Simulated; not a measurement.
# KCoF3, PBE0: a self-consistent calculation at fixed positions

Program: an electronic-structure code (development build), plane waves with its own PAW datasets. The cell is a known structure type with other elements put in, at an estimated volume. It was generated, and needn't be a real material.

## Input

Lengths are in Å, energies in eV and positions fractional. Keys for the starting density, mixing and convergence are left out.

```yaml
crystal:
  lattice:
    - [3.923182, 0.0, 0.0]
    - [0.0, 3.923182, 0.0]
    - [0.0, 0.0, 3.923182]
  atoms:
    - { symbol: K, position: [0.5, 0.5, 0.5] }
    - { symbol: Co, position: [0.0, 0.0, 0.0], spin: 3.0 }
    - { symbol: F, position: [0.5, 0.0, 0.0] }
    - { symbol: F, position: [0.0, 0.5, 0.0] }
    - { symbol: F, position: [0.0, 0.0, 0.5] }
kpoints:
  mp_grid: { grid: [5, 5, 5], shift: [0, 0, 0] }
magnetization:
  spin_polarized: true
scf:
  occupations: { method: fermi_dirac }
hamiltonian:
  pseudopotentials: { kind: paw }
  xc: pbe0
basis:
  ecutwfc: 420
```

## Result

- Free energy: -9092.5949 eV per cell, -1818.5190 eV per atom (its zero depends on the PAW datasets)
- Energy extrapolated to zero smearing: -9092.5949 eV per cell
- Valence electrons: 47
- k-points at the start of the run: 10
- Spin: collinear
- Total spin moment of the cell: about 3.0 μB

Electrons near each atom are the smooth valence density's integral over a sphere (radii in Å: K 1.40, Co 1.39, F 0.96). The spheres may overlap, only waves up to 11 Å⁻¹ are summed, and the values aren't ionic charges. The spin moments are the program's own, from other spheres that don't overlap.

| Atom | Electrons | Spin moment, μB |
|---|---|---|
| K 1 | 7.86 | 0.00 |
| Co 2 | 16.96 | 2.62 |
| F 3 | 6.81 | 0.06 |
| F 4 | 6.81 | 0.06 |
| F 5 | 6.81 | 0.06 |

Long-wave Fourier components of the smooth valence density, as its integral over the cell times exp(-iG·r), in electrons:

| h k l | d, Å | Re | Im |
|---|---|---|---|
| 0 0 1 | 3.923 | 13.8 | 0.00 |
| 0 1 0 | 3.923 | 13.8 | 0.00 |
| 1 0 0 | 3.923 | 13.8 | 0.00 |
| 0 1 1 | 2.774 | 11.4 | 0.00 |
| 0 1 -1 | 2.774 | 11.3 | 0.00 |
| 1 0 1 | 2.774 | 11.3 | 0.00 |
| 1 0 -1 | 2.774 | 11.4 | 0.00 |
| 1 1 0 | 2.774 | 11.3 | 0.00 |
| 1 -1 0 | 2.774 | 11.4 | 0.00 |
| 1 1 1 | 2.265 | -6.71 | 0.00 |
| 1 1 -1 | 2.265 | -6.71 | 0.00 |
| 1 -1 1 | 2.265 | -6.71 | 0.00 |
| 1 -1 -1 | 2.265 | -6.65 | 0.00 |
| 0 0 2 | 1.962 | 24.1 | 0.00 |

This state isn't known to be the ground state. A hybrid can settle in a wrong state on a partly filled d or f shell, so these values are doubtful.
